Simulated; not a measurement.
# Yb4Mn4Si4, RPBE: a self-consistent calculation at fixed positions

Program: an electronic-structure code (development build), plane waves with its own PAW datasets. The cell is strained, with displaced atoms. It was generated, and needn't be a real material.

## Input

Lengths are in Å, energies in eV and positions fractional. Keys for the starting density, mixing and convergence are left out.

```yaml
crystal:
  lattice:
    - [6.925512, -0.042103, 0.028143]
    - [-0.024475, 3.860501, 0.039262]
    - [0.032305, 0.077527, 7.976258]
  atoms:
    - { symbol: Yb, position: [0.013953, 0.253354, 0.693892] }
    - { symbol: Yb, position: [0.499533, 0.795793, 0.17486] }
    - { symbol: Yb, position: [0.509009, 0.251528, 0.826808] }
    - { symbol: Yb, position: [0.004479, 0.789561, 0.300541] }
    - { symbol: Mn, position: [0.101444, 0.266368, 0.05205] }
    - { symbol: Mn, position: [0.377455, 0.730578, 0.565073] }
    - { symbol: Mn, position: [0.61866, 0.19006, 0.447502] }
    - { symbol: Mn, position: [0.850751, 0.768975, 0.934512] }
    - { symbol: Si, position: [0.277758, 0.240494, 0.388289] }
    - { symbol: Si, position: [0.255528, 0.758212, 0.868213] }
    - { symbol: Si, position: [0.761549, 0.29695, 0.125658] }
    - { symbol: Si, position: [0.755952, 0.733284, 0.637954] }
  symmetry: { detect: false, time_reversal: true }
kpoints:
  mp_grid: { grid: [3, 5, 3], shift: [0.0, 0.0, 0.0] }
magnetization:
  spin_polarized: true
scf:
  occupations: { method: fermi_dirac }
  lower_state_search: "off"
hamiltonian:
  pseudopotentials: { kind: paw }
  xc: rpbe
basis:
  ecutwfc: 420
```

## Result

- Free energy: -73400.7742 eV per cell, -6116.7312 eV per atom (its zero depends on the PAW datasets)
- Energy extrapolated to zero smearing: -73400.4819 eV per cell
- Valence electrons: 172
- k-points at the start of the run: 23
- Spin: collinear
- Total spin moment of the cell: about -0.4 μB

Electrons near each atom are the smooth valence density's integral over a sphere (radii in Å: Yb 1.40, Mn 1.40, Si 1.40). The spheres may overlap, only waves up to 11 Å⁻¹ are summed, and the values aren't ionic charges. The spin moments are the program's own, from other spheres that don't overlap.

| Atom | Electrons | Spin moment, μB |
|---|---|---|
| Yb 1 | 22.23 | 0.12 |
| Yb 2 | 22.23 | -0.13 |
| Yb 3 | 22.26 | 0.14 |
| Yb 4 | 22.18 | -0.17 |
| Mn 5 | 14.42 | -3.03 |
| Mn 6 | 14.46 | 2.93 |
| Mn 7 | 14.40 | -3.02 |
| Mn 8 | 14.50 | 2.86 |
| Si 9 | 3.59 | -0.02 |
| Si 10 | 3.58 | 0.00 |
| Si 11 | 3.68 | 0.00 |
| Si 12 | 3.57 | 0.01 |

Long-wave Fourier components of the smooth valence density, as its integral over the cell times exp(-iG·r), in electrons:

| h k l | d, Å | Re | Im |
|---|---|---|---|
| 0 0 1 | 7.975 | 5.77 | 2.31 |
| 1 0 0 | 6.925 | -1.19 | 1.37 |
| 1 0 1 | 5.250 | 2.52 | 3.08 |
| 1 0 -1 | 5.207 | 2.59 | 4.88 |
| 0 0 2 | 3.987 | -16.4 | -0.70 |
| 0 1 0 | 3.860 | 11.9 | -0.55 |
| 0 1 1 | 3.502 | 41.9 | -10.3 |
| 1 0 2 | 3.468 | -23.9 | 0.68 |
| 2 0 0 | 3.462 | 65.5 | -4.95 |
| 0 1 -1 | 3.447 | -45.3 | 9.69 |
| 1 0 -2 | 3.443 | 8.60 | 3.63 |
| 1 -1 0 | 3.389 | -2.25 | 6.89 |
| 1 1 0 | 3.354 | -3.95 | 2.23 |
| 2 0 1 | 3.186 | -7.90 | -3.14 |

This state isn't known to be the ground state.
